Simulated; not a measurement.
# OH2, PBE: a self-consistent calculation at fixed positions

Program: an electronic-structure code (development build), plane waves with its own PAW datasets. The system is an isolated atom, molecule or cluster in a periodic box.

## Input

Lengths are in Å, energies in eV and positions fractional. Keys for the starting density, mixing and convergence are left out.

```yaml
crystal:
  lattice:
    - [10.086884, 0.0, 0.0]
    - [0.0, 10.526509, 0.0]
    - [0.0, 0.0, 9.744787]
  atoms:
    - { symbol: O, position: [0.478583246, 0.511709424, 0.472542541] }
    - { symbol: H, position: [0.543483758, 0.562549536, 0.524059632] }
    - { symbol: H, position: [0.456516242, 0.437450464, 0.527457459] }
kpoints:
  mp_grid: { grid: [1, 1, 1], shift: [0.0, 0.0, 0.0] }
magnetization:
  spin_polarized: true
scf:
  occupations: { method: fermi_dirac }
hamiltonian:
  pseudopotentials: { kind: paw }
  xc: pbe
total_charge: -1
basis:
  ecutwfc: 420
```

## Result

- Free energy: -600.8887 eV per cell, -200.2962 eV per atom (its zero depends on the PAW datasets)
- Energy extrapolated to zero smearing: -600.8194 eV per cell
- Valence electrons: 9
- k-points at the start of the run: 1
- Spin: collinear, with every site's spin moment under 0.01 μB

Electrons near each atom are the smooth valence density's integral over a sphere (radii in Å: O 0.95, H 0.66). The spheres may overlap, only waves up to 11 Å⁻¹ are summed, and the values aren't ionic charges.

| Atom | Electrons |
|---|---|
| O 1 | 5.94 |
| H 2 | 1.01 |
| H 3 | 1.04 |

Long-wave Fourier components of the smooth valence density, as its integral over the cell times exp(-iG·r), in electrons:

| h k l | d, Å | Re | Im |
|---|---|---|---|
| 0 1 0 | 10.527 | -7.70 | 0.44 |
| 1 0 0 | 10.087 | -7.72 | -0.81 |
| 0 0 1 | 9.745 | -7.69 | -0.75 |
| 1 1 0 | 7.283 | 7.24 | 0.37 |
| 1 -1 0 | 7.283 | 7.38 | 1.25 |
| 0 1 1 | 7.151 | 7.36 | 0.39 |
| 0 1 -1 | 7.151 | 7.20 | -1.27 |
| 1 0 1 | 7.008 | 7.13 | 1.61 |
| 1 0 -1 | 7.008 | 7.40 | -0.01 |
| 1 1 1 | 5.834 | -6.82 | -1.21 |
| 1 1 -1 | 5.834 | -6.93 | 0.50 |
| 1 -1 1 | 5.834 | -6.76 | -1.98 |
| 1 -1 -1 | 5.834 | -7.16 | -0.42 |
| 0 2 0 | 5.263 | 6.66 | -0.85 |

This state isn't known to be the ground state.
